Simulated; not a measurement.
# HgRb2, r2SCAN: a self-consistent calculation at fixed positions

Program: an electronic-structure code (development build), plane waves with its own PAW datasets. The cell is a known structure type with other elements put in, at an estimated volume. It was generated, and needn't be a real material.

## Input

Lengths are in Å, energies in eV and positions fractional. Keys for the starting density, mixing and convergence are left out.

```yaml
crystal:
  lattice:
    - [0.0, 3.688008, 3.688008]
    - [3.688008, 0.0, 3.688008]
    - [3.688008, 3.688008, 0.0]
  atoms:
    - { symbol: Hg, position: [0.0, 0.0, 0.0] }
    - { symbol: Rb, position: [0.25, 0.25, 0.25] }
    - { symbol: Rb, position: [0.75, 0.75, 0.75] }
kpoints:
  mp_grid: { grid: [4, 4, 4], shift: [0.0, 0.0, 0.0] }
magnetization:
  spin_polarized: false
scf:
  occupations: { method: fermi_dirac }
  lower_state_search: "off"
hamiltonian:
  pseudopotentials: { kind: paw }
  xc: r2scan
basis:
  ecutwfc: 500
```

## Result

- Free energy: -20382.7958 eV per cell, -6794.2653 eV per atom (its zero depends on the PAW datasets)
- Energy extrapolated to zero smearing: -20382.7767 eV per cell
- Valence electrons: 38
- k-points at the start of the run: 8
- Spin: not polarised

Electrons near each atom are the smooth valence density's integral over a sphere (radii in Å: Hg 1.40, Rb 1.40). The spheres may overlap, only waves up to 11 Å⁻¹ are summed, and the values aren't ionic charges.

| Atom | Electrons |
|---|---|
| Hg 1 | 18.72 |
| Rb 2 | 7.54 |
| Rb 3 | 7.54 |

Long-wave Fourier components of the smooth valence density, as its integral over the cell times exp(-iG·r), in electrons:

| h k l | d, Å | Re | Im |
|---|---|---|---|
| 0 0 1 | 4.258 | 15.6 | 0.00 |
| 0 1 0 | 4.258 | 15.6 | 0.00 |
| 1 0 0 | 4.258 | 15.6 | 0.00 |
| 1 1 1 | 4.258 | 15.6 | 0.00 |
| 0 1 1 | 3.688 | 4.24 | 0.00 |
| 1 0 1 | 3.688 | 4.24 | 0.00 |
| 1 1 0 | 3.688 | 4.24 | 0.00 |
| 0 1 -1 | 2.608 | 17.7 | 0.00 |
| 1 0 -1 | 2.608 | 17.7 | 0.00 |
| 1 1 2 | 2.608 | 17.7 | 0.00 |
| 1 2 1 | 2.608 | 17.7 | 0.00 |
| 1 -1 0 | 2.608 | 17.7 | 0.00 |
| 2 1 1 | 2.608 | 17.7 | 0.00 |
| 0 1 2 | 2.224 | 9.04 | 0.00 |

This state isn't known to be the ground state.
